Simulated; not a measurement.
# Sc2Ga2, PBE: a self-consistent calculation at fixed positions

Program: an electronic-structure code (development build), plane waves with its own PAW datasets. The cell is a known structure type with other elements put in, at an estimated volume. It was generated, and needn't be a real material.

## Input

Lengths are in Å, energies in eV and positions fractional. Keys for the starting density, mixing and convergence are left out.

```yaml
crystal:
  lattice:
    - [3.888254, 0.0, 0.0]
    - [1.944127, -5.625537, 0.0]
    - [0.0, 0.0, -3.909284]
  atoms:
    - { symbol: Sc, position: [0.34524, 0.30952, 0.75] }
    - { symbol: Sc, position: [0.65476, 0.69048, 0.25] }
    - { symbol: Ga, position: [0.05698, 0.88604, 0.75] }
    - { symbol: Ga, position: [0.94302, 0.11396, 0.25] }
kpoints:
  mp_grid: { grid: [5, 3, 5], shift: [0.5, 0.5, 0.0] }
magnetization:
  spin_polarized: false
scf:
  occupations: { method: fermi_dirac }
  lower_state_search: "off"
hamiltonian:
  pseudopotentials: { kind: paw }
  xc: pbe
basis:
  ecutwfc: 420
```

## Result

- Free energy: -11839.4463 eV per cell, -2959.8616 eV per atom (its zero depends on the PAW datasets)
- Energy extrapolated to zero smearing: -11839.3778 eV per cell
- Valence electrons: 48
- k-points at the start of the run: 24
- Spin: not polarised

Electrons near each atom are the smooth valence density's integral over a sphere (radii in Å: Sc 1.40, Ga 1.40). The spheres may overlap, only waves up to 11 Å⁻¹ are summed, and the values aren't ionic charges.

| Atom | Electrons |
|---|---|
| Sc 1 | 9.33 |
| Sc 2 | 9.33 |
| Ga 3 | 12.28 |
| Ga 4 | 12.28 |

Long-wave Fourier components of the smooth valence density, as its integral over the cell times exp(-iG·r), in electrons:

| h k l | d, Å | Re | Im |
|---|---|---|---|
| 0 1 0 | 5.625 | 10.8 | 0.00 |
| 1 0 0 | 3.675 | 10.6 | 0.00 |
| 1 1 0 | 3.675 | 10.6 | 0.00 |
| 0 1 1 | 3.210 | -0.12 | 0.00 |
| 0 1 -1 | 3.210 | 0.12 | 0.00 |
| 0 2 0 | 2.813 | -6.35 | 0.00 |
| 1 2 0 | 2.699 | 19.2 | 0.00 |
| 1 -1 0 | 2.699 | 19.2 | 0.00 |
| 1 0 1 | 2.678 | 15.3 | 0.00 |
| 1 0 -1 | 2.678 | -15.3 | 0.00 |
| 1 1 1 | 2.678 | -15.3 | 0.00 |
| 1 1 -1 | 2.678 | 15.3 | 0.00 |
| 0 2 1 | 2.283 | -21.6 | 0.00 |
| 0 2 -1 | 2.283 | 21.6 | 0.00 |

This state isn't known to be the ground state.
